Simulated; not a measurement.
# Ru3Zr, PBE: a self-consistent calculation at fixed positions

Program: an electronic-structure code (development build), plane waves with its own PAW datasets. The cell is a known structure type with other elements put in, then strained and with its atoms displaced. It was generated, and needn't be a real material.

## Input

Lengths are in Å, energies in eV and positions fractional. Keys for the starting density, mixing and convergence are left out.

```yaml
crystal:
  lattice:
    - [3.802751, 0.009665, 0.000916]
    - [0.009665, 3.85517, 0.010772]
    - [0.000916, 0.010772, 3.931431]
  atoms:
    - { symbol: Ru, position: [0.010525, 0.489801, 0.506069] }
    - { symbol: Ru, position: [0.515978, 0.012665, 0.517502] }
    - { symbol: Ru, position: [0.492335, 0.496609, 0.024143] }
    - { symbol: Zr, position: [0.016356, 0.995498, 0.996362] }
kpoints:
  mp_grid: { grid: [5, 5, 5], shift: [0.0, 0.0, 0.0] }
magnetization:
  spin_polarized: false
scf:
  occupations: { method: fermi_dirac }
  lower_state_search: "off"
hamiltonian:
  pseudopotentials: { kind: paw }
  xc: pbe
basis:
  ecutwfc: 420
```

## Result

- Free energy: -21820.1635 eV per cell, -5455.0409 eV per atom (its zero depends on the PAW datasets)
- Energy extrapolated to zero smearing: -21820.0825 eV per cell
- Valence electrons: 60
- k-points at the start of the run: 63
- Spin: not polarised

Electrons near each atom are the smooth valence density's integral over a sphere (radii in Å: Ru 1.40, Zr 1.40). The spheres may overlap, only waves up to 11 Å⁻¹ are summed, and the values aren't ionic charges.

| Atom | Electrons |
|---|---|
| Ru 1 | 15.46 |
| Ru 2 | 15.47 |
| Ru 3 | 15.48 |
| Zr 4 | 10.59 |

Long-wave Fourier components of the smooth valence density, as its integral over the cell times exp(-iG·r), in electrons:

| h k l | d, Å | Re | Im |
|---|---|---|---|
| 0 0 1 | 3.931 | -4.05 | 0.15 |
| 0 1 0 | 3.855 | -4.01 | -1.71 |
| 1 0 0 | 3.803 | -3.98 | -0.95 |
| 0 1 1 | 2.760 | -3.32 | 3.37 |
| 0 1 -1 | 2.745 | -3.45 | -0.87 |
| 1 0 1 | 2.734 | -3.65 | -0.44 |
| 1 0 -1 | 2.733 | -3.39 | -2.11 |
| 1 1 0 | 2.714 | -3.40 | 1.81 |
| 1 -1 0 | 2.700 | -3.47 | 0.87 |
| 1 1 1 | 2.238 | 24.2 | -3.00 |
| 1 -1 -1 | 2.230 | 24.1 | 0.60 |
| 1 1 -1 | 2.229 | 24.1 | 0.90 |
| 1 -1 1 | 2.222 | 24.0 | -3.28 |
| 0 0 2 | 1.966 | 19.3 | -3.19 |

This state isn't known to be the ground state.
